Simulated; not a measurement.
# S4CdTi2, revPBE: a self-consistent calculation at fixed positions

Program: an electronic-structure code (development build), plane waves with its own PAW datasets. The cell is a known structure type with other elements put in, at an estimated volume. It was generated, and needn't be a real material.

## Input

Lengths are in Å, energies in eV and positions fractional. Keys for the starting density, mixing and convergence are left out.

```yaml
crystal:
  lattice:
    - [0.0, 5.6097735, 0.0]
    - [5.6097735, 0.0, 0.0]
    - [2.80488624, 2.80488624, -5.20244976]
  atoms:
    - { symbol: S, position: [0.37, 0.38, 0.74] }
    - { symbol: S, position: [0.62, 0.11, 0.26] }
    - { symbol: S, position: [0.89, 0.88, 0.74] }
    - { symbol: S, position: [0.12, 0.63, 0.26] }
    - { symbol: Cd, position: [0.5, 0.5, 0.0] }
    - { symbol: Ti, position: [0.75, 0.25, 0.5], spin: 1, spin_axis: [0.3309, 0.71681, -0.61375] }
    - { symbol: Ti, position: [0.0, 0.0, 0.0], spin: 1, spin_axis: [-0.4731, 0.07863, 0.87749] }
kpoints:
  mp_grid: { grid: [4, 4, 4], shift: [0.0, 0.0, 0.5] }
magnetization:
  noncollinear: true
  spin_orbit: false
scf:
  occupations: { method: methfessel_paxton, width: 0.1368 }
hamiltonian:
  pseudopotentials: { kind: paw }
  xc: revpbe
basis:
  ecutwfc: 420
```

## Result

- Free energy: -16890.3018 eV per cell, -2412.9003 eV per atom (its zero depends on the PAW datasets)
- Energy extrapolated to zero smearing: -16890.3037 eV per cell
- Valence electrons: 68
- k-points at the start of the run: 12
- Spin: spinor wavefunctions
- Total spin moment of the cell: about (-0.2, 1.9, 0.4) μB

Electrons near each atom are the smooth valence density's integral over a sphere (radii in Å: S 1.32, Cd 1.40, Ti 1.40). The spheres may overlap, only waves up to 11 Å⁻¹ are summed, and the values aren't ionic charges. The spin moments are the program's own, under a smooth weight round each atom that overlaps its neighbours', so an atom can show some of a neighbour's spin and they needn't add up to the total.

| Atom | Electrons | Spin moment (x, y, z), μB |
|---|---|---|
| S 1 | 5.45 | 0.00, -0.01, 0.00 |
| S 2 | 5.45 | 0.00, -0.01, 0.00 |
| S 3 | 5.45 | 0.00, -0.01, 0.00 |
| S 4 | 5.45 | 0.00, -0.01, 0.00 |
| Cd 5 | 18.93 | 0.00, 0.01, 0.00 |
| Ti 6 | 10.95 | -0.08, 0.75, 0.14 |
| Ti 7 | 10.97 | -0.08, 0.75, 0.14 |

Long-wave Fourier components of the smooth valence density, as its integral over the cell times exp(-iG·r), in electrons:

| h k l | d, Å | Re | Im |
|---|---|---|---|
| 0 0 1 | 5.202 | 16.0 | 0.00 |
| 0 1 0 | 4.938 | -6.90 | -9.15 |
| 1 0 0 | 4.938 | -6.90 | 9.15 |
| 0 1 1 | 4.938 | -6.90 | 9.15 |
| 1 0 1 | 4.938 | -6.90 | -9.15 |
| 1 1 1 | 3.967 | 15.5 | 0.00 |
| 1 -1 0 | 3.967 | 15.5 | 0.00 |
| 1 1 0 | 3.154 | 28.9 | 11.6 |
| 1 1 2 | 3.154 | 28.9 | -11.6 |
| 1 -1 1 | 3.154 | 28.9 | 11.6 |
| 1 -1 -1 | 3.154 | 28.9 | -11.6 |
| 0 1 -1 | 2.950 | -6.38 | 7.32 |
| 1 0 -1 | 2.950 | -6.38 | -7.32 |
| 0 1 2 | 2.950 | -6.38 | -7.32 |

This state isn't known to be the ground state.
